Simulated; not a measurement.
# Sn2Cd2S8Li4, r2SCAN: a self-consistent calculation at fixed positions

Program: an electronic-structure code (development build), plane waves with its own PAW datasets. The cell is a known structure type with other elements put in, at an estimated volume, with no exact symmetry. It was generated, and needn't be a real material.

## Input

Lengths are in Å, energies in eV and positions fractional. Keys for the starting density, mixing and convergence are left out.

```yaml
crystal:
  lattice:
    - [7.96781916, -0.09585023, -0.13220742]
    - [-0.08395746, 6.75623177, 0.19725954]
    - [-0.10783062, 0.1836776, 6.35143154]
  atoms:
    - { symbol: Sn, position: [0.491882, 0.162484, 0.808349] }
    - { symbol: Sn, position: [0.029238, 0.848961, 0.307924] }
    - { symbol: Cd, position: [0.504905, 0.845807, 0.319976] }
    - { symbol: Cd, position: [0.003326, 0.128032, 0.799546] }
    - { symbol: S, position: [0.49083, 0.183344, 0.187728] }
    - { symbol: S, position: [0.010135, 0.818158, 0.687843] }
    - { symbol: S, position: [0.514661, 0.834699, 0.704518] }
    - { symbol: S, position: [0.985118, 0.157148, 0.202106] }
    - { symbol: S, position: [0.24104, 0.310433, 0.677635] }
    - { symbol: S, position: [0.243433, 0.66613, 0.205927] }
    - { symbol: S, position: [0.765216, 0.336875, 0.687096] }
    - { symbol: S, position: [0.75938, 0.684552, 0.21213] }
    - { symbol: Li, position: [0.250511, 0.34178, 0.285919] }
    - { symbol: Li, position: [0.264423, 0.651064, 0.799192] }
    - { symbol: Li, position: [0.789117, 0.340052, 0.295351] }
    - { symbol: Li, position: [0.746325, 0.658524, 0.813424] }
kpoints:
  mp_grid: { grid: [3, 3, 3], shift: [0.0, 0.0, 0.0] }
magnetization:
  spin_polarized: false
scf:
  occupations: { method: fermi_dirac, width: 0.0384 }
  lower_state_search: "off"
hamiltonian:
  pseudopotentials: { kind: paw }
  xc: r2scan
basis:
  ecutwfc: 500
```

## Result

- Free energy: -36694.8925 eV per cell, -2293.4308 eV per atom (its zero depends on the PAW datasets)
- Energy extrapolated to zero smearing: -36694.8925 eV per cell
- Valence electrons: 128
- k-points at the start of the run: 14
- Spin: not polarised

Electrons near each atom are the smooth valence density's integral over a sphere (radii in Å: Sn 1.40, Cd 1.40, S 1.32, Li 1.40). The spheres may overlap, only waves up to 11 Å⁻¹ are summed, and the values aren't ionic charges.

| Atom | Electrons |
|---|---|
| Sn 1 | 12.31 |
| Sn 2 | 12.58 |
| Cd 3 | 18.90 |
| Cd 4 | 19.02 |
| S 5 | 5.44 |
| S 6 | 5.54 |
| S 7 | 5.48 |
| S 8 | 5.59 |
| S 9 | 5.48 |
| S 10 | 5.52 |
| S 11 | 5.35 |
| S 12 | 5.41 |
| Li 13 | 3.03 |
| Li 14 | 2.80 |
| Li 15 | 3.02 |
| Li 16 | 2.92 |

Long-wave Fourier components of the smooth valence density, as the integral over the cell of the density times exp(-iG·r), in electrons:

| h k l | d, Å | Re | Im |
|---|---|---|---|
| 1 0 0 | 7.963 | 1.53 | -2.39 |
| 0 1 0 | 6.746 | 31.1 | 1.46 |
| 0 0 1 | 6.341 | -3.18 | 0.14 |
| 1 -1 0 | 5.207 | 2.55 | 7.04 |
| 1 1 0 | 5.090 | 2.03 | -9.60 |
| 1 0 -1 | 5.041 | 3.95 | -9.94 |
| 1 0 1 | 4.883 | 2.81 | 10.6 |
| 0 1 1 | 4.759 | 33.1 | -11.7 |
| 0 1 -1 | 4.493 | -32.9 | -15.3 |
| 1 -1 -1 | 4.160 | 2.45 | -11.6 |
| 1 1 1 | 4.014 | 2.83 | 8.94 |
| 2 0 0 | 3.981 | 41.5 | -2.43 |
| 1 1 -1 | 3.926 | 2.93 | -3.06 |
| 1 -1 1 | 3.900 | 5.14 | 7.07 |

This state isn't known to be the ground state.
